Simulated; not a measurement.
# Pt4Sn4Zr4, a composed functional: a self-consistent calculation at fixed positions

Program: an electronic-structure code (development build), plane waves with its own PAW datasets. The cell is a known structure type with other elements put in, at an estimated volume. It was generated, and needn't be a real material.

## Input

Lengths are in Å, energies in eV and positions fractional. Keys for the starting density, mixing and convergence are left out.

```yaml
crystal:
  lattice:
    - [7.087602, 0.0, 0.0]
    - [0.0, 4.366125, 0.0]
    - [0.0, 0.0, 7.41668]
  atoms:
    - { symbol: Pt, position: [0.29831, 0.25, 0.39391] }
    - { symbol: Pt, position: [0.20169, 0.75, 0.89391] }
    - { symbol: Pt, position: [0.79831, 0.25, 0.10609] }
    - { symbol: Pt, position: [0.70169, 0.75, 0.60609] }
    - { symbol: Sn, position: [0.16234, 0.25, 0.07482] }
    - { symbol: Sn, position: [0.33766, 0.75, 0.57482] }
    - { symbol: Sn, position: [0.66234, 0.25, 0.42518] }
    - { symbol: Sn, position: [0.83766, 0.75, 0.92518] }
    - { symbol: Zr, position: [0.0183, 0.25, 0.68232] }
    - { symbol: Zr, position: [0.4817, 0.75, 0.18232] }
    - { symbol: Zr, position: [0.5183, 0.25, 0.81768] }
    - { symbol: Zr, position: [0.9817, 0.75, 0.31768] }
kpoints:
  mp_grid: { grid: [3, 4, 3], shift: [0.0, 0.0, 0.5] }
magnetization:
  spin_polarized: false
scf:
  occupations: { method: fermi_dirac }
  lower_state_search: "off"
hamiltonian:
  pseudopotentials: { kind: paw }
  xc: { exchange: { rpw86: 0.71, pbe: 0.29 }, correlation: lda }
basis:
  ecutwfc: 420
```

## Result

- Free energy: -92172.3195 eV per cell, -7681.0266 eV per atom (its zero depends on the PAW datasets)
- Energy extrapolated to zero smearing: -92172.1615 eV per cell
- Valence electrons: 176
- k-points at the start of the run: 12
- Spin: not polarised

Electrons near each atom are the smooth valence density's integral over a sphere (radii in Å: Pt 1.40, Sn 1.40, Zr 1.40). The spheres may overlap, only waves up to 11 Å⁻¹ are summed, and the values aren't ionic charges.

| Atom | Electrons |
|---|---|
| Pt 1 | 17.37 |
| Pt 2 | 17.37 |
| Pt 3 | 17.37 |
| Pt 4 | 17.37 |
| Sn 5 | 12.75 |
| Sn 6 | 12.75 |
| Sn 7 | 12.75 |
| Sn 8 | 12.75 |
| Zr 9 | 9.99 |
| Zr 10 | 9.99 |
| Zr 11 | 9.99 |
| Zr 12 | 9.99 |

Long-wave Fourier components of the smooth valence density, as the integral over the cell of the density times exp(-iG·r), in electrons:

| h k l | d, Å | Re | Im |
|---|---|---|---|
| 1 0 1 | 5.124 | 20.2 | 0.00 |
| 1 0 -1 | 5.124 | 20.2 | 0.00 |
| 0 1 1 | 3.763 | -22.7 | 0.00 |
| 0 1 -1 | 3.763 | 22.7 | 0.00 |
| 0 0 2 | 3.708 | 15.4 | 0.00 |
| 2 0 0 | 3.544 | -30.6 | 0.00 |
| 1 1 1 | 3.323 | 9.98 | 0.00 |
| 1 1 -1 | 3.323 | 9.98 | 0.00 |
| 1 -1 1 | 3.323 | -9.98 | 0.00 |
| 1 -1 -1 | 3.323 | -9.98 | 0.00 |
| 1 0 2 | 3.286 | 17.3 | 0.00 |
| 1 0 -2 | 3.286 | -17.3 | 0.00 |
| 2 0 1 | 3.197 | 7.70 | 0.00 |
| 2 0 -1 | 3.197 | -7.70 | 0.00 |

This state isn't known to be the ground state.
